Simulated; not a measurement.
# Mn4P2, PBE: a self-consistent calculation at fixed positions

Program: an electronic-structure code (development build), plane waves with its own PAW datasets. The cell is a known structure type with other elements put in, at an estimated volume. It was generated, and needn't be a real material.

## Input

Lengths are in Å, energies in eV and positions fractional. Keys for the starting density, mixing and convergence are left out.

```yaml
crystal:
  lattice:
    - [3.669209, 0.0, 0.0]
    - [0.0, 3.669209, 0.0]
    - [0.0, 0.0, 6.111778]
  atoms:
    - { symbol: Mn, position: [0.0, 0.0, 0.0] }
    - { symbol: Mn, position: [0.5, 0.5, 0.0] }
    - { symbol: Mn, position: [0.5, 0.0, 0.67] }
    - { symbol: Mn, position: [0.0, 0.5, 0.33] }
    - { symbol: P, position: [0.5, 0.0, 0.265] }
    - { symbol: P, position: [0.0, 0.5, 0.735] }
kpoints:
  mp_grid: { grid: [5, 5, 3], shift: [0.0, 0.0, 0.0] }
magnetization:
  spin_polarized: false
scf:
  occupations: { method: fermi_dirac, width: 0.0742 }
  lower_state_search: "off"
hamiltonian:
  pseudopotentials: { kind: paw }
  xc: pbe
total_charge: -1
basis:
  ecutwfc: 420
```

## Result

- Free energy: -17092.9838 eV per cell, -2848.8306 eV per atom (its zero depends on the PAW datasets)
- Energy extrapolated to zero smearing: -17092.9100 eV per cell
- Valence electrons: 71
- k-points at the start of the run: 12
- Spin: not polarised

Electrons near each atom are the smooth valence density's integral over a sphere (radii in Å: Mn 1.40, P 1.39). The spheres may overlap, only waves up to 11 Å⁻¹ are summed, and the values aren't ionic charges.

| Atom | Electrons |
|---|---|
| Mn 1 | 15.05 |
| Mn 2 | 15.05 |
| Mn 3 | 14.57 |
| Mn 4 | 14.57 |
| P 5 | 4.94 |
| P 6 | 4.94 |

Long-wave Fourier components of the smooth valence density, as its integral over the cell times exp(-iG·r), in electrons:

| h k l | d, Å | Re | Im |
|---|---|---|---|
| 0 0 1 | 6.112 | 13.4 | 0.00 |
| 0 1 1 | 3.146 | 0.00 | 15.0 |
| 0 1 -1 | 3.146 | 0.00 | -15.0 |
| 1 0 1 | 3.146 | 0.00 | -15.0 |
| 1 0 -1 | 3.146 | 0.00 | 15.0 |
| 0 0 2 | 3.056 | 6.23 | 0.00 |
| 1 1 0 | 2.595 | -2.42 | 0.00 |
| 1 -1 0 | 2.595 | -2.42 | 0.00 |
| 1 1 1 | 2.388 | 26.3 | 0.00 |
| 1 1 -1 | 2.388 | 26.3 | 0.00 |
| 1 -1 1 | 2.388 | 26.3 | 0.00 |
| 1 -1 -1 | 2.388 | 26.3 | 0.00 |
| 0 1 2 | 2.348 | 0.00 | -14.4 |
| 0 1 -2 | 2.348 | 0.00 | 14.4 |

This state isn't known to be the ground state.
